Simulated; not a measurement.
# ICsBr2, a composed functional: a self-consistent calculation at fixed positions

Program: an electronic-structure code (development build), plane waves with its own PAW datasets. The cell is a known structure type with other elements put in, at an estimated volume. It was generated, and needn't be a real material.

## Input

Lengths are in Å, energies in eV and positions fractional. Keys for the starting density, mixing and convergence are left out.

```yaml
crystal:
  lattice:
    - [5.637618, 0.0, 0.0]
    - [1.866104, 5.319813, 0.0]
    - [1.866104, 1.32298, 5.152684]
  atoms:
    - { symbol: I, position: [0.5, 0.5, 0.5] }
    - { symbol: Cs, position: [0.0, 0.0, 0.0] }
    - { symbol: Br, position: [0.2913, 0.2913, 0.2913] }
    - { symbol: Br, position: [0.7087, 0.7087, 0.7087] }
kpoints:
  mp_grid: { grid: [2, 2, 2], shift: [0, 0, 0] }
magnetization:
  spin_polarized: false
scf:
  occupations: { method: gaussian, width: 0.1324 }
hamiltonian:
  pseudopotentials: { kind: paw }
  xc: { preset: r2scan0, exx: 0.218 }
basis:
  ecutwfc: 500
```

## Result

The hybrid ran on the mesh above. Its free energy and density were then corrected to a 4×4×4 mesh, by adding the change that an r2SCAN run showed between the two meshes.

- Free energy: -18803.4519 eV per cell, -4700.8630 eV per atom (its zero depends on the PAW datasets)
- Valence electrons: 40
- k-points at the start of the run: 4
- Spin: not polarised

Electrons near each atom are the smooth valence density's integral over a sphere (radii in Å: I 1.40, Cs 1.40, Br 1.40). The spheres may overlap, only waves up to 11 Å⁻¹ are summed, and the values aren't ionic charges.

| Atom | Electrons |
|---|---|
| I 1 | 15.02 |
| Cs 2 | 6.67 |
| Br 3 | 6.10 |
| Br 4 | 6.10 |

Long-wave Fourier components of the smooth valence density, as the integral over the cell of the density times exp(-iG·r), in electrons:

| h k l | d, Å | Re | Im |
|---|---|---|---|
| 0 0 1 | 5.153 | -10.7 | 0.00 |
| 0 1 0 | 5.153 | -10.7 | 0.00 |
| 1 0 0 | 5.153 | -10.7 | 0.00 |
| 0 1 1 | 4.204 | 9.72 | 0.00 |
| 1 0 1 | 4.204 | 9.72 | 0.00 |
| 1 1 0 | 4.204 | 9.72 | 0.00 |
| 1 1 1 | 4.196 | -1.49 | 0.00 |
| 0 1 -1 | 3.261 | 20.6 | 0.00 |
| 1 0 -1 | 3.261 | 20.6 | 0.00 |
| 1 -1 0 | 3.261 | 20.6 | 0.00 |
| 1 -1 1 | 2.755 | -7.93 | 0.00 |
| 1 -1 -1 | 2.755 | -7.93 | 0.00 |
| 1 1 -1 | 2.755 | -7.93 | 0.00 |
| 1 1 2 | 2.749 | 14.4 | 0.00 |

This state isn't known to be the ground state.
